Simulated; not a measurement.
# BaHSbNi, revPBE: a self-consistent calculation at fixed positions

Program: an electronic-structure code (development build), plane waves with its own PAW datasets. The cell is a known structure type with other elements put in, at an estimated volume. It was generated, and needn't be a real material.

## Input

Lengths are in Å, energies in eV and positions fractional. Keys for the starting density, mixing and convergence are left out.

```yaml
crystal:
  lattice:
    - [4.46159389, 0.0, 0.0]
    - [-2.23079745, 3.8638558, 0.0]
    - [0.0, 0.0, 5.46645059]
  atoms:
    - { symbol: Ba, position: [0.0, 0.0, 0.0] }
    - { symbol: H, position: [0.6667, 0.3333, 0.8759] }
    - { symbol: Sb, position: [0.3333, 0.6667, 0.4555] }
    - { symbol: Ni, position: [0.6667, 0.3333, 0.5423] }
kpoints:
  mp_grid: { grid: [5, 5, 4], shift: [0.0, 0.0, 0.5] }
magnetization:
  spin_polarized: false
scf:
  occupations: { method: fermi_dirac }
  lower_state_search: "off"
hamiltonian:
  pseudopotentials: { kind: paw }
  xc: revpbe
basis:
  ecutwfc: 420
```

## Result

- Free energy: -18308.1567 eV per cell, -4577.0392 eV per atom (its zero depends on the PAW datasets)
- Energy extrapolated to zero smearing: -18308.1020 eV per cell
- Valence electrons: 44
- k-points at the start of the run: 30
- Spin: not polarised

Electrons near each atom are the smooth valence density's integral over a sphere (radii in Å: Ba 1.40, H 0.66, Sb 1.40, Ni 1.38). The spheres may overlap, only waves up to 11 Å⁻¹ are summed, and the values aren't ionic charges.

| Atom | Electrons |
|---|---|
| Ba 1 | 7.35 |
| H 2 | 0.64 |
| Sb 3 | 13.16 |
| Ni 4 | 17.47 |

Long-wave Fourier components of the smooth valence density, as its integral over the cell times exp(-iG·r), in electrons:

| h k l | d, Å | Re | Im |
|---|---|---|---|
| 0 0 1 | 5.466 | -20.4 | 1.50 |
| 0 1 0 | 3.864 | -8.28 | -4.57 |
| 1 0 0 | 3.864 | -8.28 | 4.57 |
| 1 -1 0 | 3.864 | -8.30 | -4.57 |
| 0 1 1 | 3.155 | 20.4 | 2.64 |
| 0 1 -1 | 3.155 | 8.75 | 4.26 |
| 1 0 1 | 3.155 | 8.75 | -4.26 |
| 1 0 -1 | 3.155 | 20.4 | -2.64 |
| 1 -1 1 | 3.155 | 20.5 | 2.64 |
| 1 -1 -1 | 3.155 | 8.77 | 4.25 |
| 0 0 2 | 2.733 | 20.8 | -1.56 |
| 0 1 2 | 2.231 | -13.6 | -2.80 |
| 0 1 -2 | 2.231 | 1.51 | -4.53 |
| 1 0 2 | 2.231 | 1.51 | 4.53 |

This state isn't known to be the ground state.
